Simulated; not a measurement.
# Pt3S4Cs2, PBE0: a self-consistent calculation at fixed positions

Program: an electronic-structure code (development build), plane waves with its own PAW datasets. The cell is strained, with displaced atoms. It was generated, and needn't be a real material.

## Input

Lengths are in Å, energies in eV and positions fractional. Keys for the starting density, mixing and convergence are left out.

```yaml
crystal:
  lattice:
    - [-5.458275, -0.049077, 3.091572]
    - [5.534964, 0.029762, 3.221908]
    - [0.08771, 6.744125, 3.136186]
  atoms:
    - { symbol: Pt, position: [0.998141, 0.999858, 0.001569] }
    - { symbol: S, position: [0.707181, 0.040437, 0.228154] }
    - { symbol: S, position: [0.272711, 0.949378, 0.771785] }
    - { symbol: S, position: [0.939718, 0.271972, 0.773895] }
    - { symbol: S, position: [0.042278, 0.716564, 0.239139] }
    - { symbol: Pt, position: [0.009266, 0.509484, 0.99318] }
    - { symbol: Pt, position: [0.499935, 0.002063, 0.996858] }
    - { symbol: Cs, position: [0.657707, 0.662488, 0.683088] }
    - { symbol: Cs, position: [0.344352, 0.336929, 0.317253] }
kpoints:
  mp_grid: { grid: [2, 2, 2], shift: [0, 0, 0] }
magnetization:
  spin_polarized: false
scf:
  occupations: { method: fermi_dirac, width: 0.0604 }
hamiltonian:
  pseudopotentials: { kind: paw }
  xc: pbe0
basis:
  ecutwfc: 420
```

## Result

The hybrid ran on the mesh above. Its free energy and density were then corrected to a 4×4×3 mesh, by adding the change that a PBE run showed between the two meshes.

- Free energy: -52535.1973 eV per cell, -5837.2441 eV per atom (its zero depends on the PAW datasets)
- Valence electrons: 96
- k-points at the start of the run: 8
- Spin: not polarised

Electrons near each atom are the smooth valence density's integral over a sphere (radii in Å: Pt 1.40, S 1.32, Cs 1.40). The spheres may overlap, only waves up to 11 Å⁻¹ are summed, and the values aren't ionic charges.

| Atom | Electrons |
|---|---|
| Pt 1 | 17.15 |
| S 2 | 5.46 |
| S 3 | 5.51 |
| S 4 | 5.48 |
| S 5 | 5.40 |
| Pt 6 | 17.02 |
| Pt 7 | 17.16 |
| Cs 8 | 6.70 |
| Cs 9 | 6.70 |

Long-wave Fourier components of the smooth valence density, as the integral over the cell of the density times exp(-iG·r), in electrons:

| h k l | d, Å | Re | Im |
|---|---|---|---|
| 0 0 1 | 6.753 | 45.3 | 0.79 |
| 1 -1 0 | 5.495 | -11.9 | -0.40 |
| 0 1 1 | 5.122 | 15.6 | 0.12 |
| 0 1 0 | 5.115 | 15.9 | 0.94 |
| 1 0 0 | 5.050 | 15.1 | -0.29 |
| 1 0 1 | 5.006 | 15.2 | 0.04 |
| 1 -1 -1 | 4.293 | -18.4 | 1.16 |
| 1 -1 1 | 4.232 | -18.9 | -0.65 |
| 0 1 2 | 3.495 | 15.8 | -0.58 |
| 0 1 -1 | 3.489 | 16.1 | 0.59 |
| 1 0 -1 | 3.484 | 16.0 | -0.92 |
| 1 0 2 | 3.441 | 16.2 | 0.02 |
| 0 0 2 | 3.377 | 19.0 | 1.81 |
| 1 1 1 | 3.156 | 6.34 | 1.62 |

This state isn't known to be the ground state.
